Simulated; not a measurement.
# BaDy2NiBr5, PBE: a self-consistent calculation at fixed positions

Program: an electronic-structure code (development build), plane waves with its own PAW datasets. The cell is disordered. It was generated, and needn't be a real material.

## Input

Lengths are in Å, energies in eV and positions fractional. Keys for the starting density, mixing and convergence are left out.

```yaml
crystal:
  lattice:
    - [6.946577, 0.836972, -1.349537]
    - [-0.072236, 5.667024, 0.566733]
    - [-0.817959, 0.446705, 6.114782]
  atoms:
    - { symbol: Ba, position: [0.171005, 0.086234, 0.459637] }
    - { symbol: Dy, position: [0.568182, 0.029966, 0.210605] }
    - { symbol: Dy, position: [0.982275, 0.368885, 0.849167] }
    - { symbol: Ni, position: [0.220554, 0.780358, 0.965209] }
    - { symbol: Br, position: [0.592723, 0.556037, 0.054676] }
    - { symbol: Br, position: [0.315776, 0.530078, 0.678663] }
    - { symbol: Br, position: [0.580241, 0.523278, 0.472093] }
    - { symbol: Br, position: [0.924376, 0.767309, 0.131419] }
    - { symbol: Br, position: [0.633566, 0.873155, 0.725811] }
kpoints:
  mp_grid: { grid: [3, 3, 3], shift: [0.0, 0.5, 0.0] }
magnetization:
  spin_polarized: false
scf:
  occupations: { method: fermi_dirac }
  lower_state_search: "off"
hamiltonian:
  pseudopotentials: { kind: paw }
  xc: pbe
basis:
  ecutwfc: 420
```

## Result

- Free energy: -46910.6778 eV per cell, -5212.2975 eV per atom (its zero depends on the PAW datasets)
- Energy extrapolated to zero smearing: -46909.8236 eV per cell
- Valence electrons: 103
- k-points at the start of the run: 14
- Spin: not polarised

Electrons near each atom are the smooth valence density's integral over a sphere (radii in Å: Ba 1.40, Dy 1.40, Ni 1.38, Br 1.40). The spheres may overlap, only waves up to 11 Å⁻¹ are summed, and the values aren't ionic charges.

| Atom | Electrons |
|---|---|
| Ba 1 | 7.42 |
| Dy 2 | 17.86 |
| Dy 3 | 17.84 |
| Ni 4 | 17.31 |
| Br 5 | 6.38 |
| Br 6 | 6.28 |
| Br 7 | 6.27 |
| Br 8 | 6.24 |
| Br 9 | 6.28 |

Long-wave Fourier components of the smooth valence density, as its integral over the cell times exp(-iG·r), in electrons:

| h k l | d, Å | Re | Im |
|---|---|---|---|
| 1 0 0 | 6.706 | -2.88 | -6.45 |
| 0 0 1 | 5.755 | 23.7 | 2.73 |
| 0 1 0 | 5.549 | 2.95 | 10.0 |
| 1 0 -1 | 5.314 | -0.02 | -25.5 |
| 1 1 0 | 4.624 | -4.00 | -7.82 |
| 0 1 1 | 4.492 | 0.47 | -9.57 |
| 1 -1 0 | 3.995 | -23.9 | 7.24 |
| 1 -1 -1 | 3.993 | -12.0 | 1.29 |
| 1 0 1 | 3.795 | 19.1 | 14.3 |
| 1 1 -1 | 3.700 | -9.76 | -5.47 |
| 0 1 -1 | 3.633 | -3.57 | 33.1 |
| 1 1 1 | 3.516 | 18.9 | 5.27 |
| 2 0 -1 | 3.428 | 11.8 | 4.00 |
| 2 0 0 | 3.353 | 8.93 | -20.4 |

This state isn't known to be the ground state.
